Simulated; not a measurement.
# Pr2Br2, PBE +U: a self-consistent calculation at fixed positions

Program: an electronic-structure code (development build), plane waves with its own PAW datasets. The cell is a known structure type with other elements put in, at an estimated volume. It was generated, and needn't be a real material.

## Input

Lengths are in Å, energies in eV and positions fractional. Keys for the starting density, mixing and convergence are left out.

```yaml
crystal:
  lattice:
    - [3.11741222, 6.23482444, 3.11741222]
    - [3.11741222, 0.0, 3.11741222]
    - [-3.11741222, 0.0, 3.11741222]
  atoms:
    - { symbol: Pr, position: [0.0, 0.0, 0.0], spin: 2.0 }
    - { symbol: Pr, position: [0.5, 0.0, 0.5], spin: 2.0 }
    - { symbol: Br, position: [0.0, 0.5, 0.5] }
    - { symbol: Br, position: [0.5, 0.5, 0.0] }
kpoints:
  mp_grid: { grid: [3, 5, 4], shift: [0.5, 0.0, 0.5] }
magnetization:
  spin_polarized: true
scf:
  occupations: { method: fermi_dirac }
hamiltonian:
  pseudopotentials: { kind: paw }
  xc: pbe
  hubbard:
    projectors: all-electron-ortho-atomic
    sites: [{ species: Pr, l: f, u_eff: 7.08 }]
basis:
  ecutwfc: 420
```

## Result

- Free energy: -19438.3276 eV per cell, -4859.5819 eV per atom (its zero depends on the PAW datasets)
- Energy extrapolated to zero smearing: -19438.2902 eV per cell
- Valence electrons: 40
- k-points at the start of the run: 30 (the crystal's symmetry wasn't imposed)
- Spin: collinear
- Total spin moment of the cell: about 6.5 μB

Electrons near each atom are the smooth valence density's integral over a sphere (radii in Å: Pr 1.40, Br 1.40). The spheres may overlap, only waves up to 11 Å⁻¹ are summed, and the values aren't ionic charges. The spin moments are the program's own, from other spheres that don't overlap.

| Atom | Electrons | Spin moment, μB |
|---|---|---|
| Pr 1 | 10.66 | 2.90 |
| Pr 2 | 10.66 | 2.90 |
| Br 3 | 6.18 | 0.01 |
| Br 4 | 6.18 | 0.01 |

Long-wave Fourier components of the smooth valence density, as its integral over the cell times exp(-iG·r), in electrons:

| h k l | d, Å | Re | Im |
|---|---|---|---|
| 0 1 0 | 3.600 | 6.94 | 0.00 |
| 1 0 1 | 3.600 | 6.93 | 0.00 |
| 1 0 -1 | 3.600 | 6.93 | 0.00 |
| 2 1 0 | 3.600 | 6.94 | 0.00 |
| 1 1 -1 | 3.117 | 18.4 | 0.00 |
| 1 1 1 | 3.117 | 18.4 | 0.00 |
| 2 0 0 | 3.117 | 18.4 | 0.00 |
| 1 -1 1 | 2.204 | 9.33 | 0.00 |
| 2 2 0 | 2.204 | 9.34 | 0.00 |
| 0 0 2 | 2.204 | 9.34 | 0.00 |
| 1 -1 -1 | 2.204 | 9.32 | 0.00 |
| 3 1 1 | 2.204 | 9.32 | 0.00 |
| 3 1 -1 | 2.204 | 9.33 | 0.00 |
| 1 2 -1 | 1.880 | 3.43 | 0.00 |

This state isn't known to be the ground state. An open f shell has many self-consistent states, and a run often ends in a higher one.
